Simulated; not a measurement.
# NC2H3, PBE: a self-consistent calculation at fixed positions

Program: an electronic-structure code (development build), plane waves with its own PAW datasets. The system is an isolated atom, molecule or cluster in a periodic box.

## Input

Lengths are in Å, energies in eV and positions fractional. Keys for the starting density, mixing and convergence are left out.

```yaml
crystal:
  lattice:
    - [11.787743, 0.0, 0.0]
    - [0.0, 10.53748, 0.0]
    - [0.0, 0.0, 11.344612]
  atoms:
    - { symbol: "N", position: [0.58634588, 0.556004554, 0.437676523], spin: 0.3333 }
    - { symbol: C, position: [0.502133826, 0.501004492, 0.516588694], spin: 0.3333 }
    - { symbol: C, position: [0.424660169, 0.448645914, 0.571508052], spin: 0.3333 }
    - { symbol: H, position: [0.640561532, 0.486324108, 0.408001208] }
    - { symbol: H, position: [0.54560887, 0.600565308, 0.375681273] }
    - { symbol: H, position: [0.359438468, 0.399434692, 0.624318727] }
kpoints:
  mp_grid: { grid: [1, 1, 1], shift: [0.0, 0.0, 0.0] }
magnetization:
  spin_polarized: true
scf:
  occupations: { method: fermi_dirac, width: 0.0262 }
hamiltonian:
  pseudopotentials: { kind: paw }
  xc: pbe
basis:
  ecutwfc: 420
total_charge: -1
```

## Result

- Free energy: -932.5550 eV per cell, -155.4258 eV per atom (its zero depends on the PAW datasets)
- Energy extrapolated to zero smearing: -932.5478 eV per cell
- Valence electrons: 17
- k-points at the start of the run: 1
- Spin: collinear, with every site's spin moment under 0.01 μB

Electrons near each atom are the smooth valence density's integral over a sphere (radii in Å: N 1.02, C 1.06, H 0.66). The spheres may overlap, only waves up to 11 Å⁻¹ are summed, and the values aren't ionic charges.

| Atom | Electrons |
|---|---|
| N 1 | 5.45 |
| C 2 | 4.50 |
| C 3 | 4.41 |
| H 4 | 0.93 |
| H 5 | 1.04 |
| H 6 | 0.81 |

Long-wave Fourier components of the smooth valence density, as its integral over the cell times exp(-iG·r), in electrons:

| h k l | d, Å | Re | Im |
|---|---|---|---|
| 1 0 0 | 11.788 | -13.7 | 1.13 |
| 0 0 1 | 11.345 | -14.0 | -0.34 |
| 0 1 0 | 10.537 | -14.5 | 0.42 |
| 1 0 1 | 8.174 | 14.7 | -0.89 |
| 1 0 -1 | 8.174 | 9.35 | -1.20 |
| 1 1 0 | 7.856 | 10.5 | -1.54 |
| 1 -1 0 | 7.856 | 14.3 | -0.57 |
| 0 1 1 | 7.721 | 14.5 | -0.23 |
| 0 1 -1 | 7.721 | 11.0 | -0.64 |
| 1 1 1 | 6.459 | -13.1 | 1.26 |
| 1 1 -1 | 6.459 | -5.55 | 1.60 |
| 1 -1 1 | 6.459 | -13.4 | 0.52 |
| 1 -1 -1 | 6.459 | -11.7 | 0.59 |
| 2 0 0 | 5.894 | 8.03 | -1.67 |

This state isn't known to be the ground state.
